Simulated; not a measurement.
# Pr2Co2BeC, LDA: a self-consistent calculation at fixed positions

Program: an electronic-structure code (development build), plane waves with its own PAW datasets. The cell is a known structure type with other elements put in, at an estimated volume. It was generated, and needn't be a real material.

## Input

Lengths are in Å, energies in eV and positions fractional. Keys for the starting density, mixing and convergence are left out.

```yaml
crystal:
  lattice:
    - [-1.99700712, 2.95764011, 4.27743469]
    - [3.99401324, 0.0, 0.0]
    - [1.99700712, 2.95764011, -4.27743469]
  atoms:
    - { symbol: Pr, position: [0.19019, 0.69019, 0.80981], spin: 2, spin_axis: [0.1987, 0.88283, -0.42559] }
    - { symbol: Pr, position: [0.80981, 0.30981, 0.19019], spin: 2, spin_axis: [-0.41411, -0.20443, 0.88697] }
    - { symbol: Co, position: [0.29263, 0.0, 0.29263], spin: 3, spin_axis: [0.1987, 0.88283, -0.42559] }
    - { symbol: Co, position: [0.70737, 0.0, 0.70737], spin: 3, spin_axis: [-0.41411, -0.20443, 0.88697] }
    - { symbol: Be, position: [0.5, 0.5, 0.5] }
    - { symbol: C, position: [0.0, 0.0, 0.0] }
kpoints:
  mp_grid: { grid: [4, 5, 4], shift: [0.0, 0.0, 0.0] }
magnetization:
  noncollinear: true
  spin_orbit: false
scf:
  occupations: { method: fermi_dirac }
hamiltonian:
  pseudopotentials: { kind: paw }
  xc: lda
basis:
  ecutwfc: 420
```

## Result

- Free energy: -23961.8676 eV per cell, -3993.6446 eV per atom (its zero depends on the PAW datasets)
- Energy extrapolated to zero smearing: -23961.5345 eV per cell
- Valence electrons: 66
- k-points at the start of the run: 42
- Spin: spinor wavefunctions
- Total spin moment of the cell: about (-1.1, 3.4, 2.3) μB

Electrons near each atom are the smooth valence density's integral over a sphere (radii in Å: Pr 1.40, Co 1.39, Be 1.31, C 1.06). The spheres may overlap, only waves up to 11 Å⁻¹ are summed, and the values aren't ionic charges. The spin moments are the program's own, under a smooth weight round each atom that overlaps its neighbours', so an atom can show some of a neighbour's spin and they needn't add up to the total.

| Atom | Electrons | Spin moment (x, y, z), μB |
|---|---|---|
| Pr 1 | 10.54 | -0.47, 1.48, 1.00 |
| Pr 2 | 10.54 | -0.47, 1.48, 1.00 |
| Co 3 | 17.30 | 0.03, -0.09, -0.06 |
| Co 4 | 17.30 | 0.03, -0.09, -0.06 |
| Be 5 | 1.84 | -0.01, 0.02, 0.01 |
| C 6 | 4.14 | 0.00, 0.01, 0.01 |

Long-wave Fourier components of the smooth valence density, as its integral over the cell times exp(-iG·r), in electrons:

| h k l | d, Å | Re | Im |
|---|---|---|---|
| 0 0 1 | 4.865 | 0.73 | 0.00 |
| 1 0 0 | 4.865 | 0.73 | 0.00 |
| 1 0 -1 | 4.277 | 21.4 | 0.00 |
| 0 1 0 | 3.619 | 24.2 | 0.00 |
| 1 -1 -1 | 3.619 | 24.2 | 0.00 |
| 0 1 1 | 3.310 | -16.5 | 0.00 |
| 1 -1 0 | 3.310 | -16.5 | 0.00 |
| 1 0 1 | 2.958 | -7.62 | 0.00 |
| 0 1 -1 | 2.618 | 2.84 | 0.00 |
| 1 1 0 | 2.618 | 2.84 | 0.00 |
| 1 -1 -2 | 2.618 | 2.84 | 0.00 |
| 2 -1 -1 | 2.618 | 2.84 | 0.00 |
| 1 0 -2 | 2.569 | -12.3 | 0.00 |
| 2 0 -1 | 2.569 | -12.3 | 0.00 |

This state isn't known to be the ground state. An open f shell has many self-consistent states, and a run often ends in a higher one.
